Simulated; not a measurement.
# Sn2I6, PBE: a self-consistent calculation at fixed positions

Program: an electronic-structure code (development build), plane waves with its own PAW datasets. The cell is a known structure type with other elements put in, at an estimated volume. It was generated, and needn't be a real material.

## Input

Lengths are in Å, energies in eV and positions fractional. Keys for the starting density, mixing and convergence are left out.

```yaml
crystal:
  lattice:
    - [3.67045, 6.3574, 0.0]
    - [-3.67045, 6.3574, 0.0]
    - [0.0, -4.238267, 6.745112]
  atoms:
    - { symbol: Sn, position: [0.1667, 0.1667, 0.5001] }
    - { symbol: Sn, position: [0.8333, 0.8333, 0.4999] }
    - { symbol: I, position: [0.422, 0.0785, 0.2415] }
    - { symbol: I, position: [0.741, 0.422, 0.2415] }
    - { symbol: I, position: [0.0785, 0.741, 0.2415] }
    - { symbol: I, position: [0.578, 0.9215, 0.7585] }
    - { symbol: I, position: [0.259, 0.578, 0.7585] }
    - { symbol: I, position: [0.9215, 0.259, 0.7585] }
kpoints:
  mp_grid: { grid: [3, 3, 3], shift: [0.0, 0.0, 0.5] }
magnetization:
  spin_polarized: false
scf:
  occupations: { method: gaussian, width: 0.1706 }
  lower_state_search: "off"
hamiltonian:
  pseudopotentials: { kind: paw }
  xc: pbe
basis:
  ecutwfc: 420
```

## Result

- Free energy: -57128.6669 eV per cell, -7141.0834 eV per atom (its zero depends on the PAW datasets)
- Energy extrapolated to zero smearing: -57128.6222 eV per cell
- Valence electrons: 130
- k-points at the start of the run: 6
- Spin: not polarised

Electrons near each atom are the smooth valence density's integral over a sphere (radii in Å: Sn 1.40, I 1.40). The spheres may overlap, only waves up to 11 Å⁻¹ are summed, and the values aren't ionic charges.

| Atom | Electrons |
|---|---|
| Sn 1 | 12.04 |
| Sn 2 | 12.04 |
| I 3 | 15.05 |
| I 4 | 15.05 |
| I 5 | 15.05 |
| I 6 | 15.05 |
| I 7 | 15.05 |
| I 8 | 15.05 |

Long-wave Fourier components of the smooth valence density, as its integral over the cell times exp(-iG·r), in electrons:

| h k l | d, Å | Re | Im |
|---|---|---|---|
| 0 0 1 | 6.745 | -19.5 | 0.00 |
| 0 1 0 | 6.065 | 10.0 | 0.00 |
| 1 0 0 | 6.065 | 10.0 | 0.00 |
| 1 1 -1 | 6.065 | 10.0 | 0.00 |
| 0 1 -1 | 5.383 | -12.9 | 0.00 |
| 1 0 -1 | 5.383 | -12.9 | 0.00 |
| 1 1 0 | 5.383 | -12.9 | 0.00 |
| 0 1 1 | 3.958 | -8.40 | 0.00 |
| 1 0 1 | 3.958 | -8.40 | 0.00 |
| 1 1 -2 | 3.958 | -8.40 | 0.00 |
| 1 -1 0 | 3.670 | -16.4 | 0.00 |
| 2 1 -1 | 3.670 | -16.4 | 0.00 |
| 1 2 -1 | 3.670 | -16.4 | 0.00 |
| 0 1 -2 | 3.414 | 10.0 | 0.00 |

This state isn't known to be the ground state.
